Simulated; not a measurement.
# BSi2Ni6, PBE: a self-consistent calculation at fixed positions

Program: an electronic-structure code (development build), plane waves with its own PAW datasets. The cell matches entry 1511270 of the Crystallography Open Database, at 0.982 times its volume per atom.

## Input

Lengths are in Å, energies in eV and positions fractional. Keys for the starting density, mixing and convergence are left out.

```yaml
crystal:
  lattice:
    - [6.067165, 0.0, 0.0]
    - [-3.033583, 5.254324, 0.0]
    - [0.0, 0.0, 2.877059]
  atoms:
    - { symbol: B, position: [0.0, 0.0, 0.5] }
    - { symbol: Si, position: [0.3333, 0.6667, 0.0] }
    - { symbol: Si, position: [0.6667, 0.3333, 0.0] }
    - { symbol: Ni, position: [0.608, 0.0, 0.5] }
    - { symbol: Ni, position: [0.392, 0.392, 0.5] }
    - { symbol: Ni, position: [0.0, 0.608, 0.5] }
    - { symbol: Ni, position: [0.247, 0.0, 0.0] }
    - { symbol: Ni, position: [0.753, 0.753, 0.0] }
    - { symbol: Ni, position: [0.0, 0.247, 0.0] }
kpoints:
  mp_grid: { grid: [4, 4, 6], shift: [0.0, 0.0, 0.0] }
magnetization:
  spin_polarized: false
scf:
  occupations: { method: fermi_dirac }
  lower_state_search: "off"
hamiltonian:
  pseudopotentials: { kind: paw }
  xc: pbe
basis:
  ecutwfc: 420
```

## Result

- Free energy: -36470.1717 eV per cell, -4052.2413 eV per atom (its zero depends on the PAW datasets)
- Energy extrapolated to zero smearing: -36470.0998 eV per cell
- Valence electrons: 119
- k-points at the start of the run: 28
- Spin: not polarised

Electrons near each atom are the smooth valence density's integral over a sphere (radii in Å: B 1.15, Si 1.40, Ni 1.38). The spheres may overlap, only waves up to 11 Å⁻¹ are summed, and the values aren't ionic charges.

| Atom | Electrons |
|---|---|
| B 1 | 3.06 |
| Si 2 | 4.06 |
| Si 3 | 4.06 |
| Ni 4 | 18.17 |
| Ni 5 | 18.17 |
| Ni 6 | 18.17 |
| Ni 7 | 18.32 |
| Ni 8 | 18.32 |
| Ni 9 | 18.32 |

Long-wave Fourier components of the smooth valence density, as its integral over the cell times exp(-iG·r), in electrons:

| h k l | d, Å | Re | Im |
|---|---|---|---|
| 1 0 0 | 5.254 | 7.50 | 0.00 |
| 0 1 0 | 5.254 | 7.50 | 0.00 |
| 1 -1 0 | 5.254 | 7.50 | 0.00 |
| 1 1 0 | 3.034 | -28.0 | 3.69 |
| 2 -1 0 | 3.034 | -28.0 | -3.69 |
| 1 -2 0 | 3.034 | -28.0 | 3.69 |
| 0 0 1 | 2.877 | 0.61 | 0.00 |
| 2 0 0 | 2.627 | 5.82 | 0.00 |
| 0 2 0 | 2.627 | 5.82 | 0.00 |
| 2 -2 0 | 2.627 | 5.83 | 0.00 |
| 0 1 1 | 2.523 | 18.2 | 0.00 |
| 0 1 -1 | 2.523 | 18.2 | 0.00 |
| 1 0 1 | 2.523 | 18.2 | 0.00 |
| 1 0 -1 | 2.523 | 18.2 | 0.00 |

This state isn't known to be the ground state.
